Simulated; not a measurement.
# Pt4Zr4Ge4, LDA: a self-consistent calculation at fixed positions

Program: an electronic-structure code (development build), plane waves with its own PAW datasets. The cell is a crystal's, with a point defect. It was generated, and needn't be a real material.

## Input

Lengths are in Å, energies in eV and positions fractional. Keys for the starting density, mixing and convergence are left out.

```yaml
crystal:
  lattice:
    - [6.77417, 0.061177, -0.149605]
    - [0.036526, 4.025833, 0.045189]
    - [-0.172225, 0.087131, 7.907355]
  atoms:
    - { symbol: Pt, position: [0.129543, 0.242287, 0.048226] }
    - { symbol: Pt, position: [0.356362, 0.726033, 0.570787] }
    - { symbol: Pt, position: [0.645364, 0.194015, 0.420985] }
    - { symbol: Pt, position: [0.831328, 0.768732, 0.942261] }
    - { symbol: Zr, position: [0.038944, 0.280289, 0.667324] }
    - { symbol: Zr, position: [0.488058, 0.754813, 0.201304] }
    - { symbol: Zr, position: [0.517237, 0.282885, 0.813788] }
    - { symbol: Ge, position: [0.98036, 0.765895, 0.314976] }
    - { symbol: Zr, position: [0.224967, 0.206306, 0.351581] }
    - { symbol: Ge, position: [0.239989, 0.768273, 0.86126] }
    - { symbol: Ge, position: [0.770899, 0.232114, 0.131325] }
    - { symbol: Ge, position: [0.741628, 0.790388, 0.664429] }
kpoints:
  mp_grid: { grid: [3, 5, 3], shift: [0.5, 0.0, 0.0] }
magnetization:
  spin_polarized: false
scf:
  occupations: { method: gaussian, width: 0.0196 }
  lower_state_search: "off"
hamiltonian:
  pseudopotentials: { kind: paw }
  xc: lda
basis:
  ecutwfc: 420
```

## Result

- Free energy: -82158.6422 eV per cell, -6846.5535 eV per atom (its zero depends on the PAW datasets)
- Energy extrapolated to zero smearing: -82158.6411 eV per cell
- Valence electrons: 176
- k-points at the start of the run: 23
- Spin: not polarised

Electrons near each atom are the smooth valence density's integral over a sphere (radii in Å: Pt 1.40, Zr 1.40, Ge 1.40). The spheres may overlap, only waves up to 11 Å⁻¹ are summed, and the values aren't ionic charges.

| Atom | Electrons |
|---|---|
| Pt 1 | 17.18 |
| Pt 2 | 17.17 |
| Pt 3 | 17.09 |
| Pt 4 | 17.20 |
| Zr 5 | 10.01 |
| Zr 6 | 10.03 |
| Zr 7 | 10.00 |
| Ge 8 | 12.96 |
| Zr 9 | 10.56 |
| Ge 10 | 13.32 |
| Ge 11 | 13.36 |
| Ge 12 | 13.48 |

Long-wave Fourier components of the smooth valence density, as the integral over the cell of the density times exp(-iG·r), in electrons:

| h k l | d, Å | Re | Im |
|---|---|---|---|
| 0 0 1 | 7.900 | 2.87 | 0.15 |
| 1 0 0 | 6.768 | 4.78 | 4.47 |
| 1 0 -1 | 5.256 | 13.9 | 7.69 |
| 1 0 1 | 5.031 | 23.5 | -3.07 |
| 0 1 0 | 4.025 | 10.6 | 7.37 |
| 0 0 2 | 3.950 | 3.10 | 2.23 |
| 0 1 1 | 3.620 | -21.9 | -9.49 |
| 0 1 -1 | 3.553 | 19.1 | 1.48 |
| 1 1 0 | 3.488 | 2.34 | 4.98 |
| 1 0 -2 | 3.479 | -3.25 | -2.56 |
| 1 -1 0 | 3.431 | -0.35 | 8.11 |
| 2 0 0 | 3.384 | -20.7 | -4.68 |
| 1 0 2 | 3.348 | 7.38 | -1.72 |
| 1 -1 -1 | 3.196 | 16.6 | -7.11 |

This state isn't known to be the ground state.
